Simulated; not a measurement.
# HoCd, PBE: a self-consistent calculation at fixed positions

Program: an electronic-structure code (development build), plane waves with its own PAW datasets. The cell is a known structure type with other elements put in, then strained and with its atoms displaced. It was generated, and needn't be a real material.

## Input

Lengths are in Å, energies in eV and positions fractional. Keys for the starting density, mixing and convergence are left out.

```yaml
crystal:
  lattice:
    - [3.85863, -0.00873, 0.000806]
    - [-0.00873, 3.790873, -0.057452]
    - [0.000806, -0.057452, 4.013735]
  atoms:
    - { symbol: Ho, position: [0.987505, 0.986082, 0.013847] }
    - { symbol: Cd, position: [0.562071, 0.511514, 0.425628] }
kpoints:
  mp_grid: { grid: [5, 5, 5], shift: [0.0, 0.0, 0.5] }
magnetization:
  spin_polarized: false
scf:
  occupations: { method: fermi_dirac }
  lower_state_search: "off"
hamiltonian:
  pseudopotentials: { kind: paw }
  xc: pbe
basis:
  ecutwfc: 420
```

## Result

- Free energy: -19572.0294 eV per cell, -9786.0147 eV per atom (its zero depends on the PAW datasets)
- Energy extrapolated to zero smearing: -19571.6752 eV per cell
- Valence electrons: 41
- k-points at the start of the run: 63
- Spin: not polarised

Electrons near each atom are the smooth valence density's integral over a sphere (radii in Å: Ho 1.40, Cd 1.40). The spheres may overlap, only waves up to 11 Å⁻¹ are summed, and the values aren't ionic charges.

| Atom | Electrons |
|---|---|
| Ho 1 | 18.90 |
| Cd 2 | 18.78 |

Long-wave Fourier components of the smooth valence density, as its integral over the cell times exp(-iG·r), in electrons:

| h k l | d, Å | Re | Im |
|---|---|---|---|
| 0 0 1 | 4.012 | 1.78 | -8.54 |
| 1 0 0 | 3.859 | 1.24 | 7.16 |
| 0 1 0 | 3.790 | 0.09 | 2.48 |
| 0 1 -1 | 2.796 | 23.7 | -4.32 |
| 1 0 1 | 2.782 | 25.6 | 0.87 |
| 1 0 -1 | 2.781 | 21.0 | -7.49 |
| 0 1 1 | 2.715 | 24.2 | 4.81 |
| 1 -1 0 | 2.710 | 24.5 | -4.01 |
| 1 1 0 | 2.698 | 23.5 | -3.45 |
| 1 -1 1 | 2.268 | 0.43 | -2.62 |
| 1 1 -1 | 2.260 | 4.28 | 11.2 |
| 1 -1 -1 | 2.224 | 3.38 | 8.16 |
| 1 1 1 | 2.217 | 0.33 | 0.80 |
| 0 0 2 | 2.006 | 14.8 | 5.79 |

This state isn't known to be the ground state.
